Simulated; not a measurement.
# Eu2O2, HSE06: a self-consistent calculation at fixed positions

Program: an electronic-structure code (development build), plane waves with its own PAW datasets. The cell is strained, with displaced atoms. It was generated, and needn't be a real material.

## Input

Lengths are in Å, energies in eV and positions fractional. Keys for the starting density, mixing and convergence are left out.

```yaml
crystal:
  lattice:
    - [-2.42265, 0.086981, 2.603664]
    - [2.52833, 0.10336, 2.709343]
    - [0.016379, 5.137492, 0.19034]
  atoms:
    - { symbol: Eu, position: [0.009622, 0.9959, 0.011039], spin: 7.0 }
    - { symbol: Eu, position: [0.503448, 0.484817, 0.473066], spin: 7.0 }
    - { symbol: O, position: [0.967021, 0.985899, 0.518302], spin: 0.0 }
    - { symbol: O, position: [0.497631, 0.504797, 0.981334], spin: 0.0 }
kpoints:
  mp_grid: { grid: [3, 3, 2], shift: [0, 0, 0] }
magnetization:
  spin_polarized: true
scf:
  occupations: { method: fermi_dirac }
hamiltonian:
  pseudopotentials: { kind: paw }
  xc: hse06
basis:
  ecutwfc: 420
```

## Result

The hybrid ran on the mesh above. Its free energy and density were then corrected to a 5×5×4 mesh, by adding the change that a PBE run showed between the two meshes.

- Free energy: -18677.4620 eV per cell, -4669.3655 eV per atom (its zero depends on the PAW datasets)
- Valence electrons: 46
- k-points at the start of the run: 10
- Spin: collinear
- Total spin moment of the cell: about 14.0 μB

Electrons near each atom are the smooth valence density's integral over a sphere (radii in Å: Eu 1.40, O 0.95). The spheres may overlap, only waves up to 11 Å⁻¹ are summed, and the values aren't ionic charges. The spin moments are the program's own, from other spheres that don't overlap.

| Atom | Electrons | Spin moment, μB |
|---|---|---|
| Eu 1 | 14.95 | 6.71 |
| Eu 2 | 14.95 | 6.69 |
| O 3 | 5.66 | -0.08 |
| O 4 | 5.67 | -0.08 |

Long-wave Fourier components of the smooth valence density, as its integral over the cell times exp(-iG·r), in electrons:

| h k l | d, Å | Re | Im |
|---|---|---|---|
| 0 0 1 | 5.127 | 0.16 | -1.93 |
| 0 1 0 | 3.692 | 0.03 | -0.18 |
| 1 0 0 | 3.545 | -0.13 | 0.54 |
| 0 1 1 | 3.076 | 10.4 | 1.90 |
| 1 0 1 | 2.980 | 10.3 | -0.85 |
| 0 1 -1 | 2.923 | 10.3 | -0.05 |
| 1 0 -1 | 2.856 | 10.1 | -2.65 |
| 1 1 0 | 2.650 | 25.8 | 1.52 |
| 0 0 2 | 2.564 | 24.4 | 1.65 |
| 1 -1 0 | 2.474 | 24.1 | -0.98 |
| 1 1 1 | 2.427 | 0.24 | -3.10 |
| 1 1 -1 | 2.287 | 0.30 | -0.91 |
| 1 -1 -1 | 2.232 | 0.38 | 0.88 |
| 1 -1 1 | 2.224 | -0.12 | -0.98 |

This state isn't known to be the ground state.
